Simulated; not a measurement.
# Cu2P2Na4, PBE +U: a self-consistent calculation at fixed positions

Program: an electronic-structure code (development build), plane waves with its own PAW datasets. The cell matches entry 7221368 of the Crystallography Open Database, at 1.038 times its volume per atom.

## Input

Lengths are in Å, energies in eV and positions fractional. Keys for the starting density, mixing and convergence are left out.

```yaml
crystal:
  lattice:
    - [4.38930659, 3.53372088, 0.0]
    - [4.38930659, -3.53372088, 0.0]
    - [0.0, 0.0, -5.3663956]
  atoms:
    - { symbol: Cu, position: [0.5, 0.5, 0.0], spin: 1, spin_axis: [0.0856, -0.24827, 0.9649] }
    - { symbol: Cu, position: [0.5, 0.5, 0.5], spin: 1, spin_axis: [-0.57638, -0.14502, 0.80421] }
    - { symbol: P, position: [0.2405, 0.7595, 0.75] }
    - { symbol: P, position: [0.7595, 0.2405, 0.25] }
    - { symbol: Na, position: [0.6861, 0.9685, 0.75] }
    - { symbol: Na, position: [0.3139, 0.0315, 0.25] }
    - { symbol: Na, position: [0.9685, 0.6861, 0.25] }
    - { symbol: Na, position: [0.0315, 0.3139, 0.75] }
kpoints:
  mp_grid: { grid: [3, 3, 4], shift: [0.5, 0.5, 0.0] }
magnetization:
  noncollinear: true
  spin_orbit: false
scf:
  occupations: { method: cold, width: 0.0491 }
hamiltonian:
  pseudopotentials: { kind: paw }
  xc: pbe
  hubbard:
    projectors: all-electron-ortho-atomic
    sites: [{ species: Cu, l: d, u_eff: 3.12 }]
basis:
  ecutwfc: 420
```

## Result

- Free energy: -20709.8498 eV per cell, -2588.7312 eV per atom (its zero depends on the PAW datasets)
- Energy extrapolated to zero smearing: -20709.8498 eV per cell
- Valence electrons: 84
- k-points at the start of the run: 19
- Spin: spinor wavefunctions, with every site's spin moment under 0.01 μB

Electrons near each atom are the smooth valence density's integral over a sphere (radii in Å: Cu 1.40, P 1.39, Na 1.40). The spheres may overlap, only waves up to 11 Å⁻¹ are summed, and the values aren't ionic charges.

| Atom | Electrons |
|---|---|
| Cu 1 | 18.64 |
| Cu 2 | 18.64 |
| P 3 | 4.52 |
| P 4 | 4.52 |
| Na 5 | 8.27 |
| Na 6 | 8.27 |
| Na 7 | 8.27 |
| Na 8 | 8.27 |

Eigenvalues of the Hubbard occupation matrices (spin and orbital together):

- Cu 1 3d: 0.94 0.94 0.99 0.99 0.99 0.99 0.99 0.99 1.00 1.00
- Cu 2 3d: 0.94 0.94 0.99 0.99 0.99 0.99 0.99 0.99 1.00 1.00

Long-wave Fourier components of the smooth valence density, as its integral over the cell times exp(-iG·r), in electrons:

| h k l | d, Å | Re | Im |
|---|---|---|---|
| 0 1 0 | 5.505 | -25.0 | 0.00 |
| 1 0 0 | 5.505 | -25.0 | 0.00 |
| 1 1 0 | 4.389 | 22.8 | 0.00 |
| 0 1 1 | 3.843 | 4.88 | 0.00 |
| 0 1 -1 | 3.843 | -4.88 | 0.00 |
| 1 0 1 | 3.843 | -4.88 | 0.00 |
| 1 0 -1 | 3.843 | 4.88 | 0.00 |
| 1 -1 0 | 3.534 | 20.4 | 0.00 |
| 1 -1 1 | 2.951 | -25.4 | 0.00 |
| 1 -1 -1 | 2.951 | 25.4 | 0.00 |
| 0 2 0 | 2.752 | 28.1 | 0.00 |
| 2 0 0 | 2.752 | 28.1 | 0.00 |
| 1 2 0 | 2.704 | -43.5 | 0.00 |
| 2 1 0 | 2.704 | -43.5 | 0.00 |

This state isn't known to be the ground state.
